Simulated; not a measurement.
# NdO2, PBE: a self-consistent calculation at fixed positions

Program: an electronic-structure code (development build), plane waves with its own PAW datasets. The cell is a known structure type with other elements put in, then strained and with its atoms displaced. It was generated, and needn't be a real material.

## Input

Lengths are in Å, energies in eV and positions fractional. Keys for the starting density, mixing and convergence are left out.

```yaml
crystal:
  lattice:
    - [0.012766, 2.890665, 2.812243]
    - [2.766038, 0.076739, 2.74827]
    - [2.875323, 2.935978, -0.032546]
  atoms:
    - { symbol: Nd, position: [0.995746, 0.013058, 0.993668] }
    - { symbol: O, position: [0.234001, 0.235888, 0.261057] }
    - { symbol: O, position: [0.777917, 0.753092, 0.757178] }
kpoints:
  mp_grid: { grid: [6, 6, 5], shift: [0.0, 0.0, 0.5] }
magnetization:
  spin_polarized: false
scf:
  occupations: { method: fermi_dirac, width: 0.0223 }
  lower_state_search: "off"
hamiltonian:
  pseudopotentials: { kind: paw }
  xc: pbe
basis:
  ecutwfc: 420
```

## Result

- Free energy: -8468.2806 eV per cell, -2822.7602 eV per atom (its zero depends on the PAW datasets)
- Energy extrapolated to zero smearing: -8468.2571 eV per cell
- Valence electrons: 26
- k-points at the start of the run: 92
- Spin: not polarised

Electrons near each atom are the smooth valence density's integral over a sphere (radii in Å: Nd 1.40, O 0.95). The spheres may overlap, only waves up to 11 Å⁻¹ are summed, and the values aren't ionic charges.

| Atom | Electrons |
|---|---|
| Nd 1 | 11.44 |
| O 2 | 5.57 |
| O 3 | 5.58 |

Long-wave Fourier components of the smooth valence density, as its integral over the cell times exp(-iG·r), in electrons:

| h k l | d, Å | Re | Im |
|---|---|---|---|
| 0 0 1 | 3.337 | 7.24 | 0.29 |
| 1 1 1 | 3.284 | 5.52 | -0.01 |
| 1 0 0 | 3.268 | 8.50 | 0.14 |
| 0 1 0 | 3.169 | 7.41 | -0.55 |
| 1 0 1 | 2.873 | -2.55 | 1.24 |
| 0 1 1 | 2.811 | -2.67 | -0.06 |
| 1 1 0 | 2.795 | -2.54 | -0.31 |
| 1 1 2 | 2.054 | 9.39 | -0.64 |
| 1 0 -1 | 2.017 | 9.16 | 0.08 |
| 2 1 1 | 2.016 | 8.87 | -0.53 |
| 0 1 -1 | 1.991 | 8.94 | 0.17 |
| 1 -1 0 | 1.967 | 8.73 | -0.10 |
| 1 2 1 | 1.948 | 8.46 | -0.42 |
| 2 1 2 | 1.746 | 3.44 | -0.12 |

This state isn't known to be the ground state.
